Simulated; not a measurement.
# Co2TaO3, RPBE +U with spin-orbit coupling: a self-consistent calculation at fixed positions

Program: an electronic-structure code (development build), plane waves with its own PAW datasets. The cell is a known structure type with other elements put in, at an estimated volume. It was generated, and needn't be a real material.

## Input

Lengths are in Å, energies in eV and positions fractional. Keys for the starting density, mixing and convergence are left out.

```yaml
crystal:
  lattice:
    - [2.627054, 4.55019, 0.0]
    - [-2.627054, 4.55019, 0.0]
    - [0.0, 0.0, 3.53302]
  atoms:
    - { symbol: Co, position: [0.3333, 0.3334, 0.5], spin: 3, spin_axis: [0.0, 0.0, 1.0] }
    - { symbol: Co, position: [0.6666, 0.6667, 0.5], spin: 3, spin_axis: [0.0, 0.0, 1.0] }
    - { symbol: Ta, position: [0.0, 0.0, 0.0] }
    - { symbol: O, position: [0.5, 0.5, 0.0] }
    - { symbol: O, position: [0.5, 0.0, 0.0] }
    - { symbol: O, position: [0.0, 0.5, 0.0] }
kpoints:
  mp_grid: { grid: [4, 4, 5], shift: [0.0, 0.0, 0.0] }
magnetization:
  noncollinear: true
  spin_orbit: true
scf:
  occupations: { method: fermi_dirac }
hamiltonian:
  pseudopotentials: { kind: paw_fr }
  xc: rpbe
  hubbard:
    projectors: all-electron-ortho-atomic
    sites: [{ species: Co, l: d, u: 2.47, j: 0.9 }]
total_charge: -1
basis:
  ecutwfc: 420
```

## Result

- Free energy: -21918.9703 eV per cell, -3653.1617 eV per atom (its zero depends on the PAW datasets)
- Energy extrapolated to zero smearing: -21918.9001 eV per cell
- Valence electrons: 66
- k-points at the start of the run: 30
- Spin: spinor wavefunctions
- Total spin moment of the cell: about (0.0, 0.0, 5.8) μB

Electrons near each atom are the smooth valence density's integral over a sphere (radii in Å: Co 1.39, Ta 1.40, O 0.95). The spheres may overlap, only waves up to 11 Å⁻¹ are summed, and the values aren't ionic charges. The spin moments are the program's own, under a smooth weight round each atom that overlaps its neighbours', so an atom can show some of a neighbour's spin and they needn't add up to the total.

| Atom | Electrons | Spin moment (x, y, z), μB |
|---|---|---|
| Co 1 | 16.02 | 0.00, 0.00, 2.26 |
| Co 2 | 16.02 | 0.00, 0.00, 2.26 |
| Ta 3 | 10.64 | 0.00, 0.00, 0.40 |
| O 4 | 5.56 | 0.00, 0.00, 0.22 |
| O 5 | 5.56 | 0.00, 0.00, 0.22 |
| O 6 | 5.56 | 0.00, 0.00, 0.22 |

Eigenvalues of the Hubbard occupation matrices (spin and orbital together):

- Co 1 3d: 0.10 0.11 0.45 0.95 0.96 0.97 0.99 0.99 1.00 1.00
- Co 2 3d: 0.10 0.11 0.45 0.95 0.96 0.97 0.99 0.99 1.00 1.00

Long-wave Fourier components of the smooth valence density, as its integral over the cell times exp(-iG·r), in electrons:

| h k l | d, Å | Re | Im |
|---|---|---|---|
| 0 1 0 | 4.550 | -10.7 | -0.01 |
| 1 0 0 | 4.550 | -10.7 | 0.01 |
| 1 1 0 | 4.550 | -10.6 | 0.00 |
| 0 0 1 | 3.533 | -4.81 | 0.00 |
| 0 1 1 | 2.791 | 13.5 | 0.01 |
| 0 1 -1 | 2.791 | 13.5 | 0.01 |
| 1 0 1 | 2.791 | 13.5 | -0.01 |
| 1 0 -1 | 2.791 | 13.5 | -0.01 |
| 1 1 1 | 2.791 | 13.5 | 0.00 |
| 1 1 -1 | 2.791 | 13.5 | 0.00 |
| 1 -1 0 | 2.627 | 24.8 | 0.03 |
| 1 2 0 | 2.627 | 24.8 | -0.02 |
| 2 1 0 | 2.627 | 24.8 | 0.02 |
| 0 2 0 | 2.275 | 4.47 | 0.02 |

This state isn't known to be the ground state.
